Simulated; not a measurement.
# Sr2Ni3Se2O2, r2SCAN: a self-consistent calculation at fixed positions

Program: an electronic-structure code (development build), plane waves with its own PAW datasets. The cell is a known structure type with other elements put in, then strained and with its atoms displaced. It was generated, and needn't be a real material.

## Input

Lengths are in Å, energies in eV and positions fractional. Keys for the starting density, mixing and convergence are left out.

```yaml
crystal:
  lattice:
    - [-0.037313, 3.868172, -0.00527]
    - [3.897019, -0.037313, -0.072488]
    - [2.098291, 1.927675, -9.108748]
  atoms:
    - { symbol: Sr, position: [0.590613, 0.601352, 0.814523] }
    - { symbol: Sr, position: [0.424296, 0.427646, 0.191596] }
    - { symbol: Ni, position: [0.012742, 0.011439, 0.000207], spin: 2.0 }
    - { symbol: Se, position: [0.180445, 0.174936, 0.653749] }
    - { symbol: Se, position: [0.837506, 0.836843, 0.346449] }
    - { symbol: Ni, position: [0.254001, 0.783442, 0.485051], spin: 2.0 }
    - { symbol: Ni, position: [0.788627, 0.211193, 0.495222], spin: 2.0 }
    - { symbol: O, position: [0.026175, 0.535207, 0.991269] }
    - { symbol: O, position: [0.541235, 0.990661, 0.006666] }
kpoints:
  mp_grid: { grid: [5, 5, 2], shift: [0.5, 0.5, 0.0] }
magnetization:
  spin_polarized: true
scf:
  occupations: { method: fermi_dirac }
hamiltonian:
  pseudopotentials: { kind: paw }
  xc: r2scan
total_charge: 1
basis:
  ecutwfc: 500
```

## Result

- Free energy: -36759.3164 eV per cell, -4084.3685 eV per atom (its zero depends on the PAW datasets)
- Energy extrapolated to zero smearing: -36759.2478 eV per cell
- Valence electrons: 117
- k-points at the start of the run: 26
- Spin: collinear
- Total spin moment of the cell: about 3.8 μB

Electrons near each atom are the smooth valence density's integral over a sphere (radii in Å: Sr 1.40, Ni 1.38, Se 1.40, O 0.95). The spheres may overlap, only waves up to 11 Å⁻¹ are summed, and the values aren't ionic charges. The spin moments are the program's own, from other spheres that don't overlap.

| Atom | Electrons | Spin moment, μB |
|---|---|---|
| Sr 1 | 8.12 | 0.01 |
| Sr 2 | 8.10 | 0.00 |
| Ni 3 | 18.01 | 1.17 |
| Se 4 | 15.24 | 0.17 |
| Se 5 | 15.39 | 0.14 |
| Ni 6 | 17.78 | 0.97 |
| Ni 7 | 17.79 | 0.97 |
| O 8 | 5.71 | 0.01 |
| O 9 | 5.73 | 0.02 |

Long-wave Fourier components of the smooth valence density, as its integral over the cell times exp(-iG·r), in electrons:

| h k l | d, Å | Re | Im |
|---|---|---|---|
| 0 0 1 | 9.065 | -16.1 | -2.21 |
| 0 0 2 | 4.533 | 38.4 | 4.37 |
| 0 1 1 | 3.837 | 10.4 | 0.05 |
| 1 0 1 | 3.785 | 12.6 | 0.06 |
| 1 0 0 | 3.780 | 19.5 | -1.33 |
| 0 1 0 | 3.779 | 23.5 | 0.96 |
| 0 1 2 | 3.330 | -1.72 | 0.54 |
| 1 0 2 | 3.262 | -0.87 | 1.22 |
| 1 0 -1 | 3.253 | -9.62 | 0.55 |
| 0 1 -1 | 3.220 | -14.3 | 1.86 |
| 0 0 3 | 3.022 | 8.55 | -4.47 |
| 1 -1 0 | 2.771 | 9.24 | 4.69 |
| 1 1 1 | 2.718 | 7.11 | -1.32 |
| 0 1 3 | 2.704 | 31.2 | -3.45 |

This state isn't known to be the ground state.
